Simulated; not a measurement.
# Bi4Y2I2O8, PBE: a self-consistent calculation at fixed positions

Program: an electronic-structure code (development build), plane waves with its own PAW datasets. The cell is a slab in vacuum. It was generated, and needn't be a real material.

## Input

Lengths are in Å, energies in eV and positions fractional. Keys for the starting density, mixing and convergence are left out.

```yaml
crystal:
  lattice:
    - [10.045924, 0.0, 0.0]
    - [0.00491, 3.792782, 0.0]
    - [0.0, 0.0, 22.31999187]
  atoms:
    - { symbol: Bi, position: [0.665636, 0.501193, 0.42776393] }
    - { symbol: Bi, position: [0.519673, 0.508378, 0.58169505] }
    - { symbol: Bi, position: [0.249567, 0.518489, 0.34954605] }
    - { symbol: Bi, position: [0.104689, 0.500997, 0.50729281] }
    - { symbol: "Y", position: [0.961494, 0.006584, 0.38726916] }
    - { symbol: "Y", position: [0.821787, 0.002303, 0.54486624] }
    - { symbol: I, position: [0.378551, 0.977824, 0.46800749] }
    - { symbol: I, position: [0.246709, 0.991993, 0.62566098] }
    - { symbol: O, position: [0.840086, 0.519023, 0.36673634] }
    - { symbol: O, position: [0.68963, 0.505767, 0.51880289] }
    - { symbol: O, position: [0.766361, 0.970631, 0.44598391] }
    - { symbol: O, position: [0.625092, 0.998805, 0.60615633] }
    - { symbol: O, position: [0.092109, 0.480247, 0.41214262] }
    - { symbol: O, position: [0.947658, 0.502447, 0.56477554] }
    - { symbol: O, position: [0.015445, 0.996683, 0.48699766] }
    - { symbol: O, position: [0.865139, 0.980337, 0.65045395] }
kpoints:
  mp_grid: { grid: [2, 5, 1], shift: [0.0, 0.5, 0.0] }
magnetization:
  spin_polarized: false
scf:
  occupations: { method: fermi_dirac }
hamiltonian:
  pseudopotentials: { kind: paw }
  xc: pbe
basis:
  ecutwfc: 420
efield:
  axis: 3
  dipole_correction: true
```

## Result

- Free energy: -76848.9942 eV per cell, -4803.0621 eV per atom (its zero depends on the PAW datasets)
- Energy extrapolated to zero smearing: -76848.8026 eV per cell
- Valence electrons: 164
- k-points at the start of the run: 6
- Spin: not polarised

Electrons near each atom are the smooth valence density's integral over a sphere (radii in Å: Bi 1.40, Y 1.40, I 1.40, O 0.95). The spheres may overlap, only waves up to 11 Å⁻¹ are summed, and the values aren't ionic charges.

| Atom | Electrons |
|---|---|
| Bi 1 | 12.97 |
| Bi 2 | 12.67 |
| Bi 3 | 12.76 |
| Bi 4 | 13.06 |
| Y 5 | 8.95 |
| Y 6 | 8.99 |
| I 7 | 15.11 |
| I 8 | 15.02 |
| O 9 | 5.65 |
| O 10 | 5.77 |
| O 11 | 5.76 |
| O 12 | 5.57 |
| O 13 | 5.75 |
| O 14 | 5.67 |
| O 15 | 5.78 |
| O 16 | 5.21 |

Long-wave Fourier components of the smooth valence density, as the integral over the cell of the density times exp(-iG·r), in electrons:

| h k l | d, Å | Re | Im |
|---|---|---|---|
| 0 0 1 | 22.320 | -137 | -4.29 |
| 0 0 2 | 11.160 | 72.4 | 4.73 |
| 1 0 0 | 10.046 | 10.9 | -1.39 |
| 1 0 1 | 9.161 | -9.71 | -11.2 |
| 1 0 -1 | 9.161 | -6.01 | 6.10 |
| 1 0 2 | 7.466 | 1.90 | 22.3 |
| 1 0 -2 | 7.466 | 1.14 | -2.85 |
| 0 0 3 | 7.440 | -9.41 | -2.05 |
| 1 0 3 | 5.979 | 4.78 | -20.8 |
| 1 0 -3 | 5.979 | -0.48 | -2.04 |
| 0 0 4 | 5.580 | -22.2 | 0.40 |
| 2 0 0 | 5.023 | -14.9 | -0.92 |
| 2 0 1 | 4.900 | 8.25 | 7.20 |
| 2 0 -1 | 4.900 | 6.85 | -1.14 |

This state isn't known to be the ground state.
